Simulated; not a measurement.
# Mn2VGa, a composed functional: a self-consistent calculation at fixed positions

Program: an electronic-structure code (development build), plane waves with its own PAW datasets. The cell is strained, with displaced atoms. It was generated, and needn't be a real material.

## Input

Lengths are in Å, energies in eV and positions fractional. Keys for the starting density, mixing and convergence are left out.

```yaml
crystal:
  lattice:
    - [-0.001658, 3.040419, 3.051961]
    - [3.030862, 0.000806, 3.049497]
    - [3.028726, 3.035819, 0.002943]
  atoms:
    - { symbol: Mn, position: [0.24577, 0.277528, 0.233284] }
    - { symbol: Mn, position: [0.71888, 0.82145, 0.733082] }
    - { symbol: V, position: [0.466192, 0.515701, 0.487598] }
    - { symbol: Ga, position: [0.015958, 0.001835, 0.940606] }
kpoints:
  mp_grid: { grid: [5, 5, 5], shift: [0.5, 0.5, 0.0] }
magnetization:
  spin_polarized: false
scf:
  occupations: { method: fermi_dirac }
  lower_state_search: "off"
hamiltonian:
  pseudopotentials: { kind: paw }
  xc: { exchange: rpw86, correlation: pbe }
basis:
  ecutwfc: 420
```

## Result

- Free energy: -14593.7260 eV per cell, -3648.4315 eV per atom (its zero depends on the PAW datasets)
- Energy extrapolated to zero smearing: -14593.6287 eV per cell
- Valence electrons: 56
- k-points at the start of the run: 63
- Spin: not polarised

Electrons near each atom are the smooth valence density's integral over a sphere (radii in Å: Mn 1.40, V 1.40, Ga 1.40). The spheres may overlap, only waves up to 11 Å⁻¹ are summed, and the values aren't ionic charges.

| Atom | Electrons |
|---|---|
| Mn 1 | 14.60 |
| Mn 2 | 14.61 |
| V 3 | 12.24 |
| Ga 4 | 12.33 |

Long-wave Fourier components of the smooth valence density, as the integral over the cell of the density times exp(-iG·r), in electrons:

| h k l | d, Å | Re | Im |
|---|---|---|---|
| 1 0 0 | 3.513 | -1.16 | -3.16 |
| 1 1 1 | 3.510 | -0.77 | 0.88 |
| 0 1 0 | 3.509 | 3.66 | -0.18 |
| 0 0 1 | 3.506 | -0.06 | 2.88 |
| 1 1 0 | 3.049 | -3.13 | 4.15 |
| 1 0 1 | 3.038 | -3.58 | 0.38 |
| 0 1 1 | 3.031 | -3.40 | 7.35 |
| 2 1 1 | 2.154 | 28.9 | 3.86 |
| 0 1 -1 | 2.150 | 27.3 | -10.2 |
| 1 2 1 | 2.150 | 27.6 | -3.81 |
| 1 0 -1 | 2.149 | 28.5 | -2.42 |
| 1 -1 0 | 2.147 | 27.3 | 7.61 |
| 1 1 2 | 2.144 | 27.7 | 6.13 |
| 2 1 0 | 1.838 | 1.92 | -3.05 |

This state isn't known to be the ground state. Spin polarisation was switched off, and a magnetic state may lie much lower.
